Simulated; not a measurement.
# NiF6Pt, r2SCAN: a self-consistent calculation at fixed positions

Program: an electronic-structure code (development build), plane waves with its own PAW datasets. The cell is a slab in vacuum. It was generated, and needn't be a real material.

## Input

Lengths are in Å, energies in eV and positions fractional. Keys for the starting density, mixing and convergence are left out.

```yaml
crystal:
  lattice:
    - [5.108749, 0.0, 0.0]
    - [-2.457701, -4.850355, 0.0]
    - [0.0, 0.0, 20.56287542]
  atoms:
    - { symbol: Ni, position: [0.207021, 0.712355, 0.56056557] }
    - { symbol: F, position: [0.091823, 0.869674, 0.48607089] }
    - { symbol: F, position: [0.637458, 0.938137, 0.53842489] }
    - { symbol: F, position: [0.593699, 0.768996, 0.41336631] }
    - { symbol: F, position: [0.683395, 0.293661, 0.43827935] }
    - { symbol: F, position: [0.773386, 0.489537, 0.58663369] }
    - { symbol: F, position: [0.166339, 0.391268, 0.51144839] }
    - { symbol: Pt, position: [0.881759, 0.082275, 0.46102385] }
kpoints:
  mp_grid: { grid: [4, 4, 1], shift: [0.0, 0.5, 0.0] }
magnetization:
  spin_polarized: false
scf:
  occupations: { method: fermi_dirac }
  lower_state_search: "off"
hamiltonian:
  pseudopotentials: { kind: paw }
  xc: r2scan
efield:
  axis: 3
  dipole_correction: true
  amplitude: 0.174
basis:
  ecutwfc: 500
```

## Result

- Free energy: -23231.6502 eV per cell, -2903.9563 eV per atom (its zero depends on the PAW datasets)
- Energy extrapolated to zero smearing: -23231.5099 eV per cell
- Valence electrons: 78
- k-points at the start of the run: 8
- Spin: not polarised

Electrons near each atom are the smooth valence density's integral over a sphere (radii in Å: Ni 1.38, F 0.96, Pt 1.40). The spheres may overlap, only waves up to 11 Å⁻¹ are summed, and the values aren't ionic charges.

| Atom | Electrons |
|---|---|
| Ni 1 | 17.18 |
| F 2 | 6.72 |
| F 3 | 6.68 |
| F 4 | 6.67 |
| F 5 | 6.68 |
| F 6 | 6.59 |
| F 7 | 6.73 |
| Pt 8 | 17.24 |

Long-wave Fourier components of the smooth valence density, as its integral over the cell times exp(-iG·r), in electrons:

| h k l | d, Å | Re | Im |
|---|---|---|---|
| 0 0 1 | 20.563 | -72.8 | 1.19 |
| 0 0 2 | 10.281 | 58.5 | -2.09 |
| 0 0 3 | 6.854 | -38.6 | 2.48 |
| 0 0 4 | 5.141 | 17.6 | -2.25 |
| 0 1 0 | 4.850 | 6.37 | 11.0 |
| 0 1 1 | 4.721 | -12.8 | -16.4 |
| 0 1 -1 | 4.721 | -1.12 | -2.92 |
| 1 0 0 | 4.557 | 11.6 | 6.30 |
| 1 -1 0 | 4.483 | -14.4 | 13.7 |
| 1 0 1 | 4.449 | -4.54 | -2.83 |
| 1 0 -1 | 4.449 | -19.1 | -7.12 |
| 0 1 2 | 4.387 | 19.7 | 17.8 |
| 0 1 -2 | 4.387 | -2.78 | -5.98 |
| 1 -1 1 | 4.380 | 18.7 | -20.9 |

This state isn't known to be the ground state.
